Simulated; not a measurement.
# ReCaBa2O6, PBE +U: a self-consistent calculation at fixed positions

Program: an electronic-structure code (development build), plane waves with its own PAW datasets. The cell is a known structure type with other elements put in, at an estimated volume. It was generated, and needn't be a real material.

## Input

Lengths are in Å, energies in eV and positions fractional. Keys for the starting density, mixing and convergence are left out.

```yaml
crystal:
  lattice:
    - [0.0, 4.23504073, 4.23504073]
    - [4.23504073, 0.0, 4.23504073]
    - [4.23504073, 4.23504073, 0.0]
  atoms:
    - { symbol: Re, position: [0.0, 0.0, 0.0], spin: 1.0 }
    - { symbol: Ca, position: [0.5, 0.5, 0.5] }
    - { symbol: Ba, position: [0.25, 0.25, 0.25] }
    - { symbol: Ba, position: [0.75, 0.75, 0.75] }
    - { symbol: O, position: [0.769182771, 0.230817229, 0.230817229] }
    - { symbol: O, position: [0.230817229, 0.769182771, 0.769182771] }
    - { symbol: O, position: [0.230817229, 0.769182771, 0.230817229] }
    - { symbol: O, position: [0.769182771, 0.230817229, 0.769182771] }
    - { symbol: O, position: [0.230817229, 0.230817229, 0.769182771] }
    - { symbol: O, position: [0.769182771, 0.769182771, 0.230817229] }
kpoints:
  mp_grid: { grid: [4, 4, 4], shift: [0.0, 0.0, 0.0] }
magnetization:
  spin_polarized: true
scf:
  occupations: { method: fermi_dirac, width: 0.0791 }
hamiltonian:
  pseudopotentials: { kind: paw }
  xc: pbe
  hubbard:
    projectors: all-electron-ortho-atomic
    sites: [{ species: Re, l: d, u_eff: 1.62 }]
basis:
  ecutwfc: 420
```

## Result

- Free energy: -27997.1925 eV per cell, -2799.7192 eV per atom (its zero depends on the PAW datasets)
- Energy extrapolated to zero smearing: -27997.1557 eV per cell
- Valence electrons: 81
- k-points at the start of the run: 8
- Spin: collinear
- Total spin moment of the cell: about 1.0 μB

Electrons near each atom are the smooth valence density's integral over a sphere (radii in Å: Re 1.40, Ca 1.40, Ba 1.40, O 0.95). The spheres may overlap, only waves up to 11 Å⁻¹ are summed, and the values aren't ionic charges. The spin moments are the program's own, from other spheres that don't overlap.

| Atom | Electrons | Spin moment, μB |
|---|---|---|
| Re 1 | 14.36 | 0.49 |
| Ca 2 | 8.80 | 0.01 |
| Ba 3 | 7.34 | 0.01 |
| Ba 4 | 7.34 | 0.01 |
| O 5 | 5.69 | 0.00 |
| O 6 | 5.69 | 0.00 |
| O 7 | 5.69 | 0.00 |
| O 8 | 5.69 | 0.00 |
| O 9 | 5.69 | 0.00 |
| O 10 | 5.69 | 0.00 |

Eigenvalues of the Hubbard occupation matrices (spin up; spin down):

- Re 1 5d: 0.44 0.44 0.63 0.63 0.63; 0.38 0.38 0.38 0.42 0.42

Long-wave Fourier components of the smooth valence density, as the integral over the cell of the density times exp(-iG·r), in electrons:

| h k l | d, Å | Re | Im |
|---|---|---|---|
| 0 0 1 | 4.890 | 7.64 | 0.00 |
| 0 1 0 | 4.890 | 7.64 | 0.00 |
| 1 0 0 | 4.890 | 7.64 | 0.00 |
| 1 1 1 | 4.890 | 7.64 | 0.00 |
| 0 1 1 | 4.235 | 17.5 | 0.00 |
| 1 0 1 | 4.235 | 17.5 | 0.00 |
| 1 1 0 | 4.235 | 17.5 | 0.00 |
| 0 1 -1 | 2.995 | 11.9 | 0.00 |
| 1 0 -1 | 2.995 | 11.9 | 0.00 |
| 1 1 2 | 2.995 | 11.9 | 0.00 |
| 1 -1 0 | 2.995 | 11.9 | 0.00 |
| 1 2 1 | 2.995 | 11.9 | 0.00 |
| 2 1 1 | 2.995 | 11.9 | 0.00 |
| 0 1 2 | 2.554 | 0.81 | 0.00 |

This state isn't known to be the ground state.
